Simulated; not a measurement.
# Os4Th2, r2SCAN: a self-consistent calculation at fixed positions

Program: an electronic-structure code (development build), plane waves with its own PAW datasets. The cell is strained, with displaced atoms. It was generated, and needn't be a real material.

## Input

Lengths are in Å, energies in eV and positions fractional. Keys for the starting density, mixing and convergence are left out.

```yaml
crystal:
  lattice:
    - [0.049188, 3.843039, 3.827796]
    - [3.885053, 0.064702, 3.812281]
    - [3.876988, 3.81946, 0.072767]
  atoms:
    - { symbol: Os, position: [0.632586, 0.623813, 0.644902] }
    - { symbol: Os, position: [0.105381, 0.642302, 0.62276] }
    - { symbol: Os, position: [0.619635, 0.614039, 0.133034] }
    - { symbol: Os, position: [0.617548, 0.125604, 0.629729] }
    - { symbol: Th, position: [0.025735, 0.989006, 0.993126] }
    - { symbol: Th, position: [0.255113, 0.254151, 0.250883] }
kpoints:
  mp_grid: { grid: [4, 4, 4], shift: [0.5, 0.5, 0.0] }
magnetization:
  spin_polarized: true
scf:
  occupations: { method: fermi_dirac, width: 0.0338 }
hamiltonian:
  pseudopotentials: { kind: paw }
  xc: r2scan
basis:
  ecutwfc: 500
```

## Result

- Free energy: -72080.7839 eV per cell, -12013.4640 eV per atom (its zero depends on the PAW datasets)
- Energy extrapolated to zero smearing: -72080.7761 eV per cell
- Valence electrons: 88
- k-points at the start of the run: 32
- Spin: collinear, with every site's spin moment under 0.01 μB

Electrons near each atom are the smooth valence density's integral over a sphere (radii in Å: Os 1.40, Th 1.40). The spheres may overlap, only waves up to 11 Å⁻¹ are summed, and the values aren't ionic charges.

| Atom | Electrons |
|---|---|
| Os 1 | 15.13 |
| Os 2 | 15.12 |
| Os 3 | 15.11 |
| Os 4 | 15.10 |
| Th 5 | 8.76 |
| Th 6 | 8.74 |

Long-wave Fourier components of the smooth valence density, as its integral over the cell times exp(-iG·r), in electrons:

| h k l | d, Å | Re | Im |
|---|---|---|---|
| 1 1 1 | 4.474 | -7.78 | -13.1 |
| 1 0 0 | 4.399 | -9.94 | 10.0 |
| 0 1 0 | 4.374 | -10.2 | 11.0 |
| 0 0 1 | 4.361 | -9.54 | 11.4 |
| 0 1 1 | 3.856 | -2.26 | 0.96 |
| 1 0 1 | 3.798 | -3.11 | -0.42 |
| 1 1 0 | 3.783 | 0.05 | -0.15 |
| 1 2 1 | 2.720 | 5.93 | 1.36 |
| 1 1 2 | 2.720 | 6.26 | 2.36 |
| 2 1 1 | 2.712 | 6.02 | 0.75 |
| 1 -1 0 | 2.692 | 5.91 | -3.74 |
| 1 0 -1 | 2.680 | 5.66 | -1.03 |
| 0 1 -1 | 2.650 | 5.43 | -1.07 |
| 1 2 2 | 2.339 | 10.2 | -11.9 |

This state isn't known to be the ground state.
